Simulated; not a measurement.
# Ca4Si6Ag2, PBE: a self-consistent calculation at fixed positions

Program: an electronic-structure code (development build), plane waves with its own PAW datasets. The cell is strained, with displaced atoms. It was generated, and needn't be a real material.

## Input

Lengths are in Å, energies in eV and positions fractional. Keys for the starting density, mixing and convergence are left out.

```yaml
crystal:
  lattice:
    - [-4.15014, 7.049434, -0.130277]
    - [4.176798, -0.062867, 4.31198]
    - [4.11064, 7.026611, -0.041014]
  atoms:
    - { symbol: Ca, position: [0.235453, 0.552991, 0.733247] }
    - { symbol: Ca, position: [0.762008, 0.547298, 0.259523] }
    - { symbol: Ca, position: [0.326034, 0.560457, 0.192447] }
    - { symbol: Ca, position: [0.732977, 0.473011, 0.810051] }
    - { symbol: Si, position: [0.847546, 0.061285, 0.29457] }
    - { symbol: Si, position: [0.16511, 0.966473, 0.690404] }
    - { symbol: Si, position: [0.678623, 0.981251, 0.186012] }
    - { symbol: Si, position: [0.276311, 0.929029, 0.879861] }
    - { symbol: Si, position: [0.087776, 0.903395, 0.266216] }
    - { symbol: Si, position: [0.848484, 0.072463, 0.800344] }
    - { symbol: Ag, position: [0.701459, 0.030341, 0.66114] }
    - { symbol: Ag, position: [0.296229, 0.012921, 0.35517] }
kpoints:
  mp_grid: { grid: [4, 4, 4], shift: [0.0, 0.0, 0.5] }
magnetization:
  spin_polarized: false
scf:
  occupations: { method: gaussian, width: 0.0361 }
  lower_state_search: "off"
hamiltonian:
  pseudopotentials: { kind: paw }
  xc: pbe
basis:
  ecutwfc: 420
```

## Result

- Free energy: -26263.6898 eV per cell, -2188.6408 eV per atom (its zero depends on the PAW datasets)
- Energy extrapolated to zero smearing: -26263.6887 eV per cell
- Valence electrons: 102
- k-points at the start of the run: 32
- Spin: not polarised

Electrons near each atom are the smooth valence density's integral over a sphere (radii in Å: Ca 1.40, Si 1.40, Ag 1.40). The spheres may overlap, only waves up to 11 Å⁻¹ are summed, and the values aren't ionic charges.

| Atom | Electrons |
|---|---|
| Ca 1 | 8.57 |
| Ca 2 | 8.56 |
| Ca 3 | 8.51 |
| Ca 4 | 8.51 |
| Si 5 | 3.72 |
| Si 6 | 3.74 |
| Si 7 | 3.73 |
| Si 8 | 3.49 |
| Si 9 | 3.67 |
| Si 10 | 3.97 |
| Ag 11 | 18.50 |
| Ag 12 | 18.56 |

Long-wave Fourier components of the smooth valence density, as its integral over the cell times exp(-iG·r), in electrons:

| h k l | d, Å | Re | Im |
|---|---|---|---|
| 1 0 1 | 7.036 | -17.3 | 4.65 |
| 1 -1 0 | 5.560 | -12.1 | -1.56 |
| 0 1 1 | 5.478 | -15.3 | 3.04 |
| 0 0 1 | 5.444 | -12.6 | 0.04 |
| 1 0 0 | 5.394 | -7.55 | 1.26 |
| 0 1 0 | 4.266 | 15.0 | 2.95 |
| 1 -1 -1 | 4.130 | 24.6 | 11.9 |
| 2 -1 1 | 3.733 | 21.2 | 1.80 |
| 1 0 2 | 3.688 | 16.8 | -2.31 |
| 1 -1 1 | 3.687 | -15.0 | -7.04 |
| 1 1 2 | 3.659 | 29.1 | -7.34 |
| 2 0 1 | 3.642 | 29.2 | -2.94 |
| 1 1 1 | 3.609 | -15.3 | 3.66 |
| 2 -1 0 | 3.570 | -4.59 | -2.99 |

This state isn't known to be the ground state.
